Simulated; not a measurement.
# LuO4, HSE06: a self-consistent calculation at fixed positions

Program: an electronic-structure code (development build), plane waves with its own PAW datasets. The system is an isolated atom, molecule or cluster in a periodic box.

## Input

Lengths are in Å, energies in eV and positions fractional. Keys for the starting density, mixing and convergence are left out.

```yaml
crystal:
  lattice:
    - [11.798505, 0.0, 0.0]
    - [0.0, 11.396019, 0.0]
    - [0.0, 0.0, 11.704709]
  atoms:
    - { symbol: Lu, position: [0.48568226, 0.551313209, 0.468961698] }
    - { symbol: O, position: [0.645528914, 0.633009675, 0.454694628] }
    - { symbol: O, position: [0.354471086, 0.62365688, 0.357311657] }
    - { symbol: O, position: [0.436527407, 0.576682346, 0.642688343] }
    - { symbol: O, position: [0.503856187, 0.366990325, 0.439077409] }
kpoints:
  mp_grid: { grid: [1, 1, 1], shift: [0, 0, 0] }
magnetization:
  spin_polarized: true
scf:
  occupations: { method: fermi_dirac }
hamiltonian:
  pseudopotentials: { kind: paw }
  xc: hse06
basis:
  ecutwfc: 420
```

## Result

- Free energy: -16989.7411 eV per cell, -3397.9482 eV per atom (its zero depends on the PAW datasets)
- Valence electrons: 49
- k-points at the start of the run: 1
- Spin: collinear
- Total spin moment of the cell: about 5.0 μB

Electrons near each atom are the smooth valence density's integral over a sphere (radii in Å: Lu 1.40, O 0.95). The spheres may overlap, only waves up to 11 Å⁻¹ are summed, and the values aren't ionic charges. The spin moments are the program's own, from other spheres that don't overlap.

| Atom | Electrons | Spin moment, μB |
|---|---|---|
| Lu 1 | 23.13 | -0.01 |
| O 2 | 5.37 | 0.92 |
| O 3 | 5.28 | 1.18 |
| O 4 | 5.29 | 1.19 |
| O 5 | 5.30 | 1.14 |

Long-wave Fourier components of the smooth valence density, as its integral over the cell times exp(-iG·r), in electrons:

| h k l | d, Å | Re | Im |
|---|---|---|---|
| 1 0 0 | 11.799 | -42.4 | -4.21 |
| 0 0 1 | 11.705 | -42.0 | -8.54 |
| 0 1 0 | 11.396 | -40.0 | 14.5 |
| 1 0 1 | 8.309 | 36.1 | 7.78 |
| 1 0 -1 | 8.309 | 37.8 | -4.56 |
| 1 1 0 | 8.197 | 36.9 | -6.49 |
| 1 -1 0 | 8.197 | 33.7 | 14.5 |
| 0 1 1 | 8.165 | 36.6 | -5.58 |
| 0 1 -1 | 8.165 | 32.5 | -17.6 |
| 1 1 1 | 6.714 | -31.0 | 1.12 |
| 1 1 -1 | 6.714 | -31.0 | 11.8 |
| 1 -1 1 | 6.714 | -30.0 | -14.1 |
| 1 -1 -1 | 6.714 | -31.8 | -6.94 |
| 2 0 0 | 5.899 | 28.1 | 7.61 |

This state isn't known to be the ground state.
